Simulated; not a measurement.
# Sc2Ga6, r2SCAN: a self-consistent calculation at fixed positions

Program: an electronic-structure code (development build), plane waves with its own PAW datasets. The cell is strained, with displaced atoms. It was generated, and needn't be a real material.

## Input

Lengths are in Å, energies in eV and positions fractional. Keys for the starting density, mixing and convergence are left out.

```yaml
crystal:
  lattice:
    - [4.10821, -0.027566, -4.048558]
    - [0.023759, 4.103801, 0.051325]
    - [4.171379, 0.075084, 4.111727]
  atoms:
    - { symbol: Sc, position: [0.05513, 0.124081, 0.955346] }
    - { symbol: Sc, position: [0.573143, 0.996938, 0.424327] }
    - { symbol: Ga, position: [0.222873, 0.585515, 0.750476] }
    - { symbol: Ga, position: [0.763101, 0.60497, 0.258424] }
    - { symbol: Ga, position: [0.022852, 0.033467, 0.465264] }
    - { symbol: Ga, position: [0.554138, 0.928216, 0.984972] }
    - { symbol: Ga, position: [0.300357, 0.49727, 0.253293] }
    - { symbol: Ga, position: [0.689884, 0.466391, 0.701496] }
kpoints:
  mp_grid: { grid: [3, 5, 3], shift: [0.5, 0.0, 0.0] }
magnetization:
  spin_polarized: false
scf:
  occupations: { method: fermi_dirac, width: 0.0233 }
  lower_state_search: "off"
hamiltonian:
  pseudopotentials: { kind: paw }
  xc: r2scan
basis:
  ecutwfc: 500
```

## Result

- Free energy: -27023.2926 eV per cell, -3377.9116 eV per atom (its zero depends on the PAW datasets)
- Energy extrapolated to zero smearing: -27023.2894 eV per cell
- Valence electrons: 100
- k-points at the start of the run: 23
- Spin: not polarised

Electrons near each atom are the smooth valence density's integral over a sphere (radii in Å: Sc 1.40, Ga 1.40). The spheres may overlap, only waves up to 11 Å⁻¹ are summed, and the values aren't ionic charges.

| Atom | Electrons |
|---|---|
| Sc 1 | 9.67 |
| Sc 2 | 10.03 |
| Ga 3 | 12.20 |
| Ga 4 | 12.44 |
| Ga 5 | 12.11 |
| Ga 6 | 12.21 |
| Ga 7 | 12.12 |
| Ga 8 | 12.11 |

Long-wave Fourier components of the smooth valence density, as its integral over the cell times exp(-iG·r), in electrons:

| h k l | d, Å | Re | Im |
|---|---|---|---|
| 0 0 1 | 5.855 | -3.43 | -3.62 |
| 1 0 0 | 5.767 | -4.03 | 3.07 |
| 1 0 1 | 4.139 | -2.07 | -1.44 |
| 0 1 0 | 4.103 | -4.77 | 6.36 |
| 1 0 -1 | 4.079 | -8.64 | -6.77 |
| 0 1 1 | 3.401 | 4.72 | -1.56 |
| 1 -1 0 | 3.359 | 6.72 | 12.5 |
| 1 1 0 | 3.328 | 1.18 | -4.56 |
| 0 1 -1 | 3.320 | -2.01 | 4.71 |
| 1 1 1 | 2.930 | -8.00 | 8.85 |
| 1 -1 -1 | 2.929 | -8.40 | 19.3 |
| 0 0 2 | 2.928 | -8.58 | 10.1 |
| 1 -1 1 | 2.898 | -2.92 | -2.12 |
| 2 0 0 | 2.884 | -7.08 | -19.3 |

This state isn't known to be the ground state.
